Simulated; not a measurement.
# Sb, PBE: a self-consistent calculation at fixed positions

Program: an electronic-structure code (development build), plane waves with its own PAW datasets. The cell is a known structure type with other elements put in, at an estimated volume. It was generated, and needn't be a real material.

## Input

Lengths are in Å, energies in eV and positions fractional. Keys for the starting density, mixing and convergence are left out.

```yaml
crystal:
  lattice:
    - [0.0, 2.368885, 2.368885]
    - [2.368885, 0.0, 2.368885]
    - [2.368885, 2.368885, 0.0]
  atoms:
    - { symbol: Sb, position: [0.0, 0.0, 0.0] }
kpoints:
  mp_grid: { grid: [7, 7, 7], shift: [0.0, 0.0, 0.0] }
magnetization:
  spin_polarized: false
scf:
  occupations: { method: fermi_dirac }
  lower_state_search: "off"
hamiltonian:
  pseudopotentials: { kind: paw }
  xc: pbe
basis:
  ecutwfc: 420
```

## Result

- Free energy: -6484.1723 eV per cell, -6484.1723 eV per atom (its zero depends on the PAW datasets)
- Energy extrapolated to zero smearing: -6484.1529 eV per cell
- Valence electrons: 15
- k-points at the start of the run: 20
- Spin: not polarised

Electrons near each atom are the smooth valence density's integral over a sphere (radii in Å: Sb 1.40). The spheres may overlap, only waves up to 11 Å⁻¹ are summed, and the values aren't ionic charges.

| Atom | Electrons |
|---|---|
| Sb 1 | 12.94 |

Long-wave Fourier components of the smooth valence density, as its integral over the cell times exp(-iG·r), in electrons:

| h k l | d, Å | Re | Im |
|---|---|---|---|
| 0 0 1 | 2.735 | 8.13 | 0.00 |
| 0 1 0 | 2.735 | 8.13 | 0.00 |
| 1 0 0 | 2.735 | 8.13 | 0.00 |
| 1 1 1 | 2.735 | 8.13 | 0.00 |
| 0 1 1 | 2.369 | 7.06 | 0.00 |
| 1 0 1 | 2.369 | 7.06 | 0.00 |
| 1 1 0 | 2.369 | 7.06 | 0.00 |
| 1 2 1 | 1.675 | 4.67 | 0.00 |
| 2 1 1 | 1.675 | 4.67 | 0.00 |
| 0 1 -1 | 1.675 | 4.67 | 0.00 |
| 1 0 -1 | 1.675 | 4.67 | 0.00 |
| 1 1 2 | 1.675 | 4.67 | 0.00 |
| 1 -1 0 | 1.675 | 4.67 | 0.00 |
| 0 1 2 | 1.429 | 3.62 | 0.00 |

This state isn't known to be the ground state.
